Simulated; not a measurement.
# Co2F6, r2SCAN: a self-consistent calculation at fixed positions

Program: an electronic-structure code (development build), plane waves with its own PAW datasets. The cell is a known structure type with other elements put in, at an estimated volume. It was generated, and needn't be a real material.

## Input

Lengths are in Å, energies in eV and positions fractional. Keys for the starting density, mixing and convergence are left out.

```yaml
crystal:
  lattice:
    - [5.052142, 0.0, 0.0]
    - [-2.526071, 1.458429, 4.394756]
    - [2.526071, -4.375286, 0.0]
  atoms:
    - { symbol: Co, position: [0.0, 0.0, 0.0], spin: 3.0 }
    - { symbol: Co, position: [0.5, 0.5, 0.5], spin: -3.0 }
    - { symbol: F, position: [0.144, 0.25, 0.75] }
    - { symbol: F, position: [0.75, 0.25, 0.356] }
    - { symbol: F, position: [0.356, 0.25, 0.144] }
    - { symbol: F, position: [0.856, 0.75, 0.25] }
    - { symbol: F, position: [0.25, 0.75, 0.644] }
    - { symbol: F, position: [0.644, 0.75, 0.856] }
kpoints:
  mp_grid: { grid: [4, 4, 4], shift: [0.0, 0.5, 0.0] }
magnetization:
  spin_polarized: true
scf:
  occupations: { method: fermi_dirac, width: 0.1036 }
hamiltonian:
  pseudopotentials: { kind: paw }
  xc: r2scan
basis:
  ecutwfc: 500
```

## Result

- Free energy: -15121.4508 eV per cell, -1890.1814 eV per atom (its zero depends on the PAW datasets)
- Energy extrapolated to zero smearing: -15121.4424 eV per cell
- Valence electrons: 76
- k-points at the start of the run: 32 (the crystal's symmetry wasn't imposed)
- Spin: collinear
- Total spin moment of the cell: about 0.0 μB

Electrons near each atom are the smooth valence density's integral over a sphere (radii in Å: Co 1.39, F 0.96). The spheres may overlap, only waves up to 11 Å⁻¹ are summed, and the values aren't ionic charges. The spin moments are the program's own, from other spheres that don't overlap.

| Atom | Electrons | Spin moment, μB |
|---|---|---|
| Co 1 | 17.14 | 3.04 |
| Co 2 | 17.14 | -3.04 |
| F 3 | 6.76 | -0.03 |
| F 4 | 6.76 | 0.00 |
| F 5 | 6.76 | 0.03 |
| F 6 | 6.76 | -0.03 |
| F 7 | 6.76 | 0.00 |
| F 8 | 6.76 | 0.03 |

Long-wave Fourier components of the smooth valence density, as its integral over the cell times exp(-iG·r), in electrons:

| h k l | d, Å | Re | Im |
|---|---|---|---|
| 0 0 1 | 4.153 | 0.02 | 0.00 |
| 1 -1 1 | 4.153 | -0.02 | 0.00 |
| 0 1 -1 | 3.645 | 33.2 | 0.00 |
| 1 0 1 | 3.645 | 33.2 | 0.00 |
| 1 -1 0 | 3.645 | 33.2 | 0.00 |
| 0 1 1 | 2.633 | 17.0 | 0.00 |
| 1 1 0 | 2.633 | 17.0 | 0.00 |
| 1 -2 1 | 2.633 | 17.0 | 0.00 |
| 1 0 -1 | 2.526 | 9.08 | 0.00 |
| 1 -1 2 | 2.526 | 9.15 | 0.00 |
| 2 -1 1 | 2.526 | 9.08 | 0.00 |
| 0 2 -1 | 2.258 | -0.12 | 0.00 |
| 1 1 1 | 2.258 | 0.12 | 0.00 |
| 0 2 0 | 2.197 | -5.84 | 0.00 |

This state isn't known to be the ground state.
